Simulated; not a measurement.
# Sb4Cu2Gd2, PBE: a self-consistent calculation at fixed positions

Program: an electronic-structure code (development build), plane waves with its own PAW datasets. The cell is a known structure type with other elements put in, at an estimated volume. It was generated, and needn't be a real material.

## Input

Lengths are in Å, energies in eV and positions fractional. Keys for the starting density, mixing and convergence are left out.

```yaml
crystal:
  lattice:
    - [4.09340817, 0.0, 0.0]
    - [0.0, 4.09340817, 0.0]
    - [0.0, 0.0, 10.38661824]
  atoms:
    - { symbol: Sb, position: [0.25, 0.25, 0.6581], spin: 0.0 }
    - { symbol: Sb, position: [0.75, 0.75, 0.3419], spin: 0.0 }
    - { symbol: Cu, position: [0.75, 0.25, 0.5], spin: 1.0 }
    - { symbol: Cu, position: [0.25, 0.75, 0.5], spin: 1.0 }
    - { symbol: Gd, position: [0.25, 0.25, 0.23844], spin: 7.0 }
    - { symbol: Gd, position: [0.75, 0.75, 0.76156], spin: 7.0 }
    - { symbol: Sb, position: [0.75, 0.25, 0.0], spin: 0.0 }
    - { symbol: Sb, position: [0.25, 0.75, 0.0], spin: 0.0 }
kpoints:
  mp_grid: { grid: [5, 5, 2], shift: [0.5, 0.5, 0.5] }
magnetization:
  spin_polarized: true
scf:
  occupations: { method: fermi_dirac }
hamiltonian:
  pseudopotentials: { kind: paw }
  xc: pbe
basis:
  ecutwfc: 420
```

## Result

- Free energy: -57857.3913 eV per cell, -7232.1739 eV per atom (its zero depends on the PAW datasets)
- Energy extrapolated to zero smearing: -57857.3379 eV per cell
- Valence electrons: 134
- k-points at the start of the run: 6
- Spin: collinear
- Total spin moment of the cell: about 13.7 μB

Electrons near each atom are the smooth valence density's integral over a sphere (radii in Å: Sb 1.40, Cu 1.40, Gd 1.40). The spheres may overlap, only waves up to 11 Å⁻¹ are summed, and the values aren't ionic charges. The spin moments are the program's own, from other spheres that don't overlap.

| Atom | Electrons | Spin moment, μB |
|---|---|---|
| Sb 1 | 13.39 | -0.03 |
| Sb 2 | 13.39 | -0.03 |
| Cu 3 | 18.58 | -0.02 |
| Cu 4 | 18.58 | -0.02 |
| Gd 5 | 15.81 | 6.92 |
| Gd 6 | 15.81 | 6.92 |
| Sb 7 | 13.31 | -0.05 |
| Sb 8 | 13.31 | -0.05 |

Long-wave Fourier components of the smooth valence density, as its integral over the cell times exp(-iG·r), in electrons:

| h k l | d, Å | Re | Im |
|---|---|---|---|
| 0 0 1 | 10.387 | -21.7 | 0.00 |
| 0 0 2 | 5.193 | 20.2 | 0.00 |
| 0 1 1 | 3.808 | -7.00 | 0.00 |
| 0 1 -1 | 3.808 | 7.00 | 0.00 |
| 1 0 1 | 3.808 | -7.00 | 0.00 |
| 1 0 -1 | 3.808 | 7.00 | 0.00 |
| 0 0 3 | 3.462 | 3.37 | 0.00 |
| 0 1 2 | 3.215 | -20.4 | 0.00 |
| 0 1 -2 | 3.215 | 20.4 | 0.00 |
| 1 0 2 | 3.215 | -20.4 | 0.00 |
| 1 0 -2 | 3.215 | 20.4 | 0.00 |
| 1 1 0 | 2.894 | 8.61 | 0.00 |
| 1 -1 0 | 2.894 | -8.61 | 0.00 |
| 1 1 1 | 2.788 | -3.73 | 0.00 |

This state isn't known to be the ground state.
